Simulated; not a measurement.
# SnH6K2O6, PBE: a self-consistent calculation at fixed positions

Program: an electronic-structure code (development build), plane waves with its own PAW datasets. The cell is strained, with displaced atoms. It was generated, and needn't be a real material.

## Input

Lengths are in Å, energies in eV and positions fractional. Keys for the starting density, mixing and convergence are left out.

```yaml
crystal:
  lattice:
    - [3.145244, 1.685038, 4.189827]
    - [-3.351342, 1.884819, 4.259322]
    - [0.069967, -3.760062, 4.30866]
  atoms:
    - { symbol: Sn, position: [0.995663, 0.998969, 0.99763] }
    - { symbol: H, position: [0.239931, 0.358547, 0.797559] }
    - { symbol: H, position: [0.791854, 0.250598, 0.360987] }
    - { symbol: H, position: [0.358336, 0.794324, 0.235701] }
    - { symbol: H, position: [0.761354, 0.634782, 0.207884] }
    - { symbol: H, position: [0.196845, 0.762286, 0.638631] }
    - { symbol: H, position: [0.660258, 0.201328, 0.750919] }
    - { symbol: K, position: [0.293455, 0.303429, 0.283231] }
    - { symbol: K, position: [0.719056, 0.701501, 0.711324] }
    - { symbol: O, position: [0.287459, 0.176742, 0.800391] }
    - { symbol: O, position: [0.795785, 0.296317, 0.171623] }
    - { symbol: O, position: [0.18038, 0.805121, 0.302554] }
    - { symbol: O, position: [0.696774, 0.822272, 0.211074] }
    - { symbol: O, position: [0.202265, 0.69759, 0.820674] }
    - { symbol: O, position: [0.834139, 0.192831, 0.698246] }
kpoints:
  mp_grid: { grid: [4, 4, 4], shift: [0.0, 0.5, 0.5] }
magnetization:
  spin_polarized: false
scf:
  occupations: { method: fermi_dirac }
  lower_state_search: "off"
hamiltonian:
  pseudopotentials: { kind: paw }
  xc: pbe
basis:
  ecutwfc: 420
```

## Result

- Free energy: -12603.7290 eV per cell, -840.2486 eV per atom (its zero depends on the PAW datasets)
- Energy extrapolated to zero smearing: -12603.7290 eV per cell
- Valence electrons: 74
- k-points at the start of the run: 32
- Spin: not polarised

Electrons near each atom are the smooth valence density's integral over a sphere (radii in Å: Sn 1.40, H 0.66, K 1.40, O 0.95). The spheres may overlap, only waves up to 11 Å⁻¹ are summed, and the values aren't ionic charges.

| Atom | Electrons |
|---|---|
| Sn 1 | 12.91 |
| H 2 | 1.02 |
| H 3 | 0.94 |
| H 4 | 1.28 |
| H 5 | 0.94 |
| H 6 | 1.01 |
| H 7 | 1.34 |
| K 8 | 7.88 |
| K 9 | 7.87 |
| O 10 | 5.90 |
| O 11 | 5.84 |
| O 12 | 5.93 |
| O 13 | 5.85 |
| O 14 | 5.85 |
| O 15 | 5.97 |

Long-wave Fourier components of the smooth valence density, as its integral over the cell times exp(-iG·r), in electrons:

| h k l | d, Å | Re | Im |
|---|---|---|---|
| 0 1 0 | 5.253 | 11.6 | 0.12 |
| 0 0 1 | 5.136 | 11.9 | 0.12 |
| 1 0 0 | 4.950 | 12.6 | 0.07 |
| 1 0 1 | 4.263 | 8.32 | 1.65 |
| 1 1 1 | 4.250 | 11.3 | 0.12 |
| 0 1 1 | 4.215 | 8.23 | -0.47 |
| 1 1 0 | 4.117 | 8.89 | 0.13 |
| 0 1 -1 | 3.297 | 8.41 | -0.87 |
| 1 -1 0 | 3.243 | 9.13 | 0.67 |
| 1 0 -1 | 3.125 | 8.14 | -1.56 |
| 1 -1 1 | 2.804 | 6.07 | 0.58 |
| 1 1 2 | 2.800 | 4.56 | -0.10 |
| 1 2 1 | 2.793 | 3.00 | -0.73 |
| 2 1 1 | 2.711 | 3.40 | 0.85 |

This state isn't known to be the ground state.
